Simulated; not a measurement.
# SrAu5, a composed functional: a self-consistent calculation at fixed positions

Program: an electronic-structure code (development build), plane waves with its own PAW datasets. The cell is a known structure type with other elements put in, at an estimated volume, with no exact symmetry. It was generated, and needn't be a real material.

## Input

Lengths are in Å, energies in eV and positions fractional. Keys for the starting density, mixing and convergence are left out.

```yaml
crystal:
  lattice:
    - [2.8102494, 5.04045827, -0.13958039]
    - [-2.99493235, 5.14708593, -0.17368279]
    - [0.02797519, -0.14836649, 4.70441682]
  atoms:
    - { symbol: Sr, position: [0.984086, 0.009767, 0.979508] }
    - { symbol: Au, position: [0.40169, 0.309757, 0.030435] }
    - { symbol: Au, position: [0.600176, 0.716274, 0.938933] }
    - { symbol: Au, position: [0.535038, 0.49981, 0.494408] }
    - { symbol: Au, position: [0.472626, 0.022797, 0.564658] }
    - { symbol: Au, position: [0.015201, 0.482515, 0.517548] }
kpoints:
  mp_grid: { grid: [4, 4, 4], shift: [0.0, 0.0, 0.5] }
magnetization:
  spin_polarized: false
scf:
  occupations: { method: fermi_dirac }
  lower_state_search: "off"
hamiltonian:
  pseudopotentials: { kind: paw }
  xc: { exchange: { b88: 0.85, rpbe: 0.15 }, correlation: pbe }
basis:
  ecutwfc: 420
```

## Result

- Free energy: -69489.8872 eV per cell, -11581.6479 eV per atom (its zero depends on the PAW datasets)
- Energy extrapolated to zero smearing: -69489.8438 eV per cell
- Valence electrons: 105
- k-points at the start of the run: 32
- Spin: not polarised

Electrons near each atom are the smooth valence density's integral over a sphere (radii in Å: Sr 1.40, Au 1.40). The spheres may overlap, only waves up to 11 Å⁻¹ are summed, and the values aren't ionic charges.

| Atom | Electrons |
|---|---|
| Sr 1 | 7.99 |
| Au 2 | 17.88 |
| Au 3 | 18.00 |
| Au 4 | 17.91 |
| Au 5 | 17.99 |
| Au 6 | 17.79 |

Long-wave Fourier components of the smooth valence density, as the integral over the cell of the density times exp(-iG·r), in electrons:

| h k l | d, Å | Re | Im |
|---|---|---|---|
| 0 1 0 | 5.119 | -18.1 | -3.77 |
| 1 1 0 | 5.084 | -19.4 | -2.97 |
| 1 0 0 | 4.963 | -33.9 | 0.11 |
| 0 0 1 | 4.697 | -8.66 | 11.0 |
| 1 1 -1 | 3.562 | 2.74 | 13.0 |
| 0 1 -1 | 3.532 | 18.7 | -2.05 |
| 1 0 -1 | 3.449 | -0.18 | 5.12 |
| 0 1 1 | 3.394 | 5.92 | 7.39 |
| 1 0 1 | 3.376 | -6.60 | -3.73 |
| 1 1 1 | 3.348 | 16.1 | -2.74 |
| 1 2 0 | 2.973 | 16.1 | 1.24 |
| 1 -1 0 | 2.901 | 11.3 | -1.63 |
| 2 1 0 | 2.882 | 12.0 | 6.82 |
| 1 2 -1 | 2.583 | 31.8 | -7.55 |

This state isn't known to be the ground state.
